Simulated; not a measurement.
# Rb2S6RhNa, r2SCAN: a self-consistent calculation at fixed positions

Program: an electronic-structure code (development build), plane waves with its own PAW datasets. The cell is a known structure type with other elements put in, at an estimated volume. It was generated, and needn't be a real material.

## Input

Lengths are in Å, energies in eV and positions fractional. Keys for the starting density, mixing and convergence are left out.

```yaml
crystal:
  lattice:
    - [0.0, 4.767916, 4.767916]
    - [4.767916, 0.0, 4.767916]
    - [4.767916, 4.767916, 0.0]
  atoms:
    - { symbol: Rb, position: [0.25, 0.25, 0.25] }
    - { symbol: Rb, position: [0.75, 0.75, 0.75] }
    - { symbol: S, position: [0.762, 0.238, 0.238] }
    - { symbol: S, position: [0.238, 0.762, 0.238] }
    - { symbol: S, position: [0.238, 0.762, 0.762] }
    - { symbol: S, position: [0.762, 0.238, 0.762] }
    - { symbol: S, position: [0.238, 0.238, 0.762] }
    - { symbol: S, position: [0.762, 0.762, 0.238] }
    - { symbol: Rh, position: [0.0, 0.0, 0.0] }
    - { symbol: Na, position: [0.5, 0.5, 0.5] }
kpoints:
  mp_grid: { grid: [3, 3, 3], shift: [0.0, 0.0, 0.0] }
magnetization:
  spin_polarized: false
scf:
  occupations: { method: fermi_dirac, width: 0.0306 }
  lower_state_search: "off"
hamiltonian:
  pseudopotentials: { kind: paw }
  xc: r2scan
basis:
  ecutwfc: 500
```

## Result

- Free energy: -19896.8565 eV per cell, -1989.6857 eV per atom (its zero depends on the PAW datasets)
- Energy extrapolated to zero smearing: -19896.8307 eV per cell
- Valence electrons: 80
- k-points at the start of the run: 4
- Spin: not polarised

Electrons near each atom are the smooth valence density's integral over a sphere (radii in Å: Rb 1.40, S 1.32, Rh 1.40, Na 1.40). The spheres may overlap, only waves up to 11 Å⁻¹ are summed, and the values aren't ionic charges.

| Atom | Electrons |
|---|---|
| Rb 1 | 7.50 |
| Rb 2 | 7.50 |
| S 3 | 5.23 |
| S 4 | 5.23 |
| S 5 | 5.23 |
| S 6 | 5.23 |
| S 7 | 5.23 |
| S 8 | 5.23 |
| Rh 9 | 16.86 |
| Na 10 | 8.71 |

Long-wave Fourier components of the smooth valence density, as its integral over the cell times exp(-iG·r), in electrons:

| h k l | d, Å | Re | Im |
|---|---|---|---|
| 0 0 1 | 5.505 | 8.60 | 0.00 |
| 0 1 0 | 5.505 | 8.60 | 0.00 |
| 1 0 0 | 5.505 | 8.60 | 0.00 |
| 1 1 1 | 5.505 | 8.60 | 0.00 |
| 0 1 1 | 4.768 | 17.5 | 0.00 |
| 1 0 1 | 4.768 | 17.5 | 0.00 |
| 1 1 0 | 4.768 | 17.5 | 0.00 |
| 0 1 -1 | 3.371 | 21.9 | 0.00 |
| 1 0 -1 | 3.371 | 21.9 | 0.00 |
| 1 1 2 | 3.371 | 21.9 | 0.00 |
| 1 2 1 | 3.371 | 21.9 | 0.00 |
| 1 -1 0 | 3.371 | 21.9 | 0.00 |
| 2 1 1 | 3.371 | 21.9 | 0.00 |
| 0 1 2 | 2.875 | 3.41 | 0.00 |

This state isn't known to be the ground state.
